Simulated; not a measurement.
# Cr2O4H2, LDA +U: a self-consistent calculation at fixed positions

Program: an electronic-structure code (development build), plane waves with its own PAW datasets. The cell is strained, with displaced atoms. It was generated, and needn't be a real material.

## Input

Lengths are in Å, energies in eV and positions fractional. Keys for the starting density, mixing and convergence are left out.

```yaml
crystal:
  lattice:
    - [4.763178, -0.049529, -0.019425]
    - [-0.043759, 4.233367, 0.017515]
    - [-0.011816, 0.012059, 2.843693]
  atoms:
    - { symbol: Cr, position: [0.000871, 0.269406, 0.991161], spin: 3, spin_axis: [0.44494, -0.00086, 0.89556] }
    - { symbol: Cr, position: [0.492738, 0.739938, 0.492271], spin: 3, spin_axis: [0.44942, -0.00842, -0.89328] }
    - { symbol: O, position: [0.34101, 0.519487, 0.99412] }
    - { symbol: O, position: [0.848855, 0.492589, 0.501552] }
    - { symbol: O, position: [0.634478, 0.006883, 0.986421] }
    - { symbol: O, position: [0.136075, 0.97953, 0.477349] }
    - { symbol: H, position: [0.465293, 0.215092, 0.000241] }
    - { symbol: H, position: [0.970479, 0.786132, 0.491058] }
kpoints:
  mp_grid: { grid: [4, 4, 6], shift: [0.5, 0.0, 0.0] }
magnetization:
  noncollinear: true
  spin_orbit: false
scf:
  occupations: { method: fermi_dirac, width: 0.0158 }
hamiltonian:
  pseudopotentials: { kind: paw }
  xc: lda
  hubbard:
    projectors: all-electron-ortho-atomic
    sites: [{ species: Cr, l: d, u_eff: 2.92 }]
basis:
  ecutwfc: 420
```

## Result

- Free energy: -8897.0383 eV per cell, -1112.1298 eV per atom (its zero depends on the PAW datasets)
- Energy extrapolated to zero smearing: -8897.0383 eV per cell
- Valence electrons: 54
- k-points at the start of the run: 96
- Spin: spinor wavefunctions
- Total spin moment of the cell: about (6.0, -0.1, 0.0) μB

Electrons near each atom are the smooth valence density's integral over a sphere (radii in Å: Cr 1.40, O 0.95, H 0.66). The spheres may overlap, only waves up to 11 Å⁻¹ are summed, and the values aren't ionic charges. The spin moments are the program's own, under a smooth weight round each atom that overlaps its neighbours', so an atom can show some of a neighbour's spin and they needn't add up to the total.

| Atom | Electrons | Spin moment (x, y, z), μB |
|---|---|---|
| Cr 1 | 14.60 | 2.63, -0.03, 0.01 |
| Cr 2 | 14.78 | 2.63, -0.03, 0.01 |
| O 3 | 5.88 | 0.61, -0.01, 0.00 |
| O 4 | 5.85 | 0.52, -0.01, 0.00 |
| O 5 | 5.83 | 0.41, 0.00, 0.00 |
| O 6 | 5.86 | 0.37, 0.00, 0.00 |
| H 7 | 0.70 | 0.16, 0.00, 0.00 |
| H 8 | 0.83 | 0.14, 0.00, 0.00 |

Eigenvalues of the Hubbard occupation matrices (spin and orbital together):

- Cr 1 3d: 0.08 0.09 0.10 0.23 0.26 0.35 0.36 0.98 0.98 0.99
- Cr 2 3d: 0.08 0.09 0.10 0.23 0.27 0.36 0.36 0.98 0.98 0.99

Long-wave Fourier components of the smooth valence density, as the integral over the cell of the density times exp(-iG·r), in electrons:

| h k l | d, Å | Re | Im |
|---|---|---|---|
| 1 0 0 | 4.762 | 0.20 | -0.79 |
| 0 1 0 | 4.233 | -1.77 | 0.90 |
| 1 -1 0 | 3.197 | -2.28 | 18.2 |
| 1 1 0 | 3.132 | 0.63 | -17.7 |
| 1 0 -1 | 2.450 | 6.48 | -0.68 |
| 1 0 1 | 2.433 | 5.31 | -0.31 |
| 2 0 0 | 2.381 | 12.7 | 0.44 |
| 0 1 1 | 2.369 | 0.51 | -16.7 |
| 0 1 -1 | 2.351 | -1.28 | -15.8 |
| 1 -1 -1 | 2.137 | -0.95 | 11.1 |
| 0 2 0 | 2.116 | -1.54 | 0.90 |
| 1 -1 1 | 2.112 | -2.39 | 9.93 |
| 1 1 1 | 2.106 | -2.91 | 9.27 |
| 1 1 -1 | 2.104 | -1.88 | 10.4 |

This state isn't known to be the ground state.
